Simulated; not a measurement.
# Na2C4Ag2N4, PBE: a self-consistent calculation at fixed positions

Program: an electronic-structure code (development build), plane waves with its own PAW datasets. The cell is strained, with displaced atoms. It was generated, and needn't be a real material.

## Input

Lengths are in Å, energies in eV and positions fractional. Keys for the starting density, mixing and convergence are left out.

```yaml
crystal:
  lattice:
    - [-0.045232, 3.718822, 0.018264]
    - [3.283053, -1.899473, -0.090538]
    - [1.04511, -0.092902, -17.921569]
  atoms:
    - { symbol: Na, position: [0.948408, 0.978988, 0.249868] }
    - { symbol: Na, position: [0.027286, 0.006541, 0.753514] }
    - { symbol: C, position: [0.805147, 0.394828, 0.890577] }
    - { symbol: C, position: [0.424514, 0.615292, 0.605444] }
    - { symbol: C, position: [0.184573, 0.595799, 0.10711] }
    - { symbol: C, position: [0.604003, 0.388608, 0.39106] }
    - { symbol: Ag, position: [0.481287, 0.477085, 0.499254] }
    - { symbol: Ag, position: [0.976705, 0.484423, 0.998741] }
    - { symbol: "N", position: [0.707156, 0.324181, 0.828559] }
    - { symbol: "N", position: [0.367932, 0.679654, 0.672676] }
    - { symbol: "N", position: [0.326535, 0.691394, 0.173163] }
    - { symbol: "N", position: [0.632991, 0.318678, 0.328964] }
kpoints:
  mp_grid: { grid: [6, 6, 1], shift: [0.5, 0.5, 0.5] }
magnetization:
  spin_polarized: false
scf:
  occupations: { method: fermi_dirac }
  lower_state_search: "off"
hamiltonian:
  pseudopotentials: { kind: paw }
  xc: pbe
basis:
  ecutwfc: 420
```

## Result

- Free energy: -20691.8786 eV per cell, -1724.3232 eV per atom (its zero depends on the PAW datasets)
- Energy extrapolated to zero smearing: -20691.8786 eV per cell
- Valence electrons: 92
- k-points at the start of the run: 18
- Spin: not polarised

Electrons near each atom are the smooth valence density's integral over a sphere (radii in Å: Na 1.40, C 1.06, Ag 1.40, N 1.02). The spheres may overlap, only waves up to 11 Å⁻¹ are summed, and the values aren't ionic charges.

| Atom | Electrons |
|---|---|
| Na 1 | 8.25 |
| Na 2 | 8.24 |
| C 3 | 4.57 |
| C 4 | 4.13 |
| C 5 | 4.11 |
| C 6 | 4.50 |
| Ag 7 | 18.15 |
| Ag 8 | 18.18 |
| N 9 | 5.30 |
| N 10 | 5.02 |
| N 11 | 5.02 |
| N 12 | 5.27 |

Long-wave Fourier components of the smooth valence density, as its integral over the cell times exp(-iG·r), in electrons:

| h k l | d, Å | Re | Im |
|---|---|---|---|
| 0 0 1 | 17.889 | 0.13 | 0.03 |
| 0 0 2 | 8.945 | 11.4 | 0.97 |
| 0 0 3 | 5.963 | -0.65 | 0.22 |
| 0 0 4 | 4.472 | 28.7 | -0.10 |
| 0 0 5 | 3.578 | 0.91 | 0.28 |
| 1 -1 0 | 3.261 | 2.98 | -0.48 |
| 0 1 0 | 3.249 | -26.4 | -2.61 |
| 0 1 1 | 3.245 | 1.06 | 0.30 |
| 1 -1 -1 | 3.236 | -31.4 | 0.04 |
| 1 0 0 | 3.195 | 3.48 | 2.22 |
| 1 -1 1 | 3.180 | -31.7 | -0.26 |
| 1 0 1 | 3.163 | 32.6 | 4.17 |
| 0 1 -1 | 3.151 | -1.08 | 0.75 |
| 0 1 2 | 3.139 | -21.4 | -4.16 |

This state isn't known to be the ground state.
